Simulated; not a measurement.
# Fe2Cl4, r2SCAN +U with spin-orbit coupling: a self-consistent calculation at fixed positions

Program: an electronic-structure code (development build), plane waves with its own PAW datasets. The cell is a known structure type with other elements put in, then strained and with its atoms displaced. It was generated, and needn't be a real material.

## Input

Lengths are in Å, energies in eV and positions fractional. Keys for the starting density, mixing and convergence are left out.

```yaml
crystal:
  lattice:
    - [6.754174, 0.071477, -0.03267]
    - [0.064309, 5.898749, 0.123055]
    - [-0.017171, 0.071887, 3.57925]
  atoms:
    - { symbol: Fe, position: [0.989587, 0.988202, 0.003529], spin: 4, spin_axis: [-0.0048, 0.02008, 0.99979] }
    - { symbol: Fe, position: [0.506152, 0.500099, 0.498005], spin: -4, spin_axis: [-0.0048, 0.02008, 0.99979] }
    - { symbol: Cl, position: [0.359649, 0.266105, 0.016413] }
    - { symbol: Cl, position: [0.643362, 0.72341, 0.025183] }
    - { symbol: Cl, position: [0.858103, 0.227822, 0.512029] }
    - { symbol: Cl, position: [0.141449, 0.762978, 0.512743] }
kpoints:
  mp_grid: { grid: [3, 3, 5], shift: [0.5, 0.0, 0.0] }
magnetization:
  noncollinear: true
  spin_orbit: true
scf:
  occupations: { method: fermi_dirac }
hamiltonian:
  pseudopotentials: { kind: paw_fr }
  xc: r2scan
  hubbard:
    projectors: all-electron-ortho-atomic
    sites: [{ species: Fe, l: d, u: 7.01, j: 0.69 }]
basis:
  ecutwfc: 500
```

## Result

- Free energy: -13306.4439 eV per cell, -2217.7407 eV per atom (its zero depends on the PAW datasets)
- Energy extrapolated to zero smearing: -13306.4439 eV per cell
- Valence electrons: 60
- k-points at the start of the run: 45
- Spin: spinor wavefunctions
- Total spin moment of the cell: about (0.0, 0.0, 0.0) μB

Electrons near each atom are the smooth valence density's integral over a sphere (radii in Å: Fe 1.40, Cl 1.28). The spheres may overlap, only waves up to 11 Å⁻¹ are summed, and the values aren't ionic charges. The spin moments are the program's own, under a smooth weight round each atom that overlaps its neighbours', so an atom can show some of a neighbour's spin and they needn't add up to the total.

| Atom | Electrons | Spin moment (x, y, z), μB |
|---|---|---|
| Fe 1 | 14.88 | -0.02, 0.07, 3.55 |
| Fe 2 | 14.88 | 0.02, -0.07, -3.55 |
| Cl 3 | 6.26 | 0.00, 0.00, -0.06 |
| Cl 4 | 6.29 | 0.00, 0.00, -0.08 |
| Cl 5 | 6.28 | 0.00, 0.00, 0.07 |
| Cl 6 | 6.28 | 0.00, 0.00, 0.06 |

Eigenvalues of the Hubbard occupation matrices (spin and orbital together):

- Fe 1 3d: 0.02 0.02 0.03 0.12 0.99 1.00 1.00 1.00 1.00 1.00
- Fe 2 3d: 0.02 0.02 0.03 0.12 0.99 1.00 1.00 1.00 1.00 1.00

Long-wave Fourier components of the smooth valence density, as the integral over the cell of the density times exp(-iG·r), in electrons:

| h k l | d, Å | Re | Im |
|---|---|---|---|
| 1 0 0 | 6.753 | -0.02 | 1.57 |
| 0 1 0 | 5.894 | -0.32 | 1.01 |
| 1 1 0 | 4.489 | 27.8 | 1.44 |
| 1 -1 0 | 4.393 | 27.7 | -0.80 |
| 0 0 1 | 3.577 | -0.05 | -0.89 |
| 2 0 0 | 3.376 | 20.4 | 0.66 |
| 1 0 -1 | 3.174 | 13.3 | -0.59 |
| 1 0 1 | 3.147 | 13.7 | 1.22 |
| 0 1 1 | 3.115 | 21.1 | 0.86 |
| 0 1 -1 | 3.004 | 20.5 | 0.64 |
| 2 1 0 | 2.958 | 13.2 | 3.47 |
| 0 2 0 | 2.947 | 9.02 | 0.82 |
| 2 -1 0 | 2.903 | -12.9 | 1.98 |
| 1 1 1 | 2.831 | -9.96 | 2.32 |

This state isn't known to be the ground state.
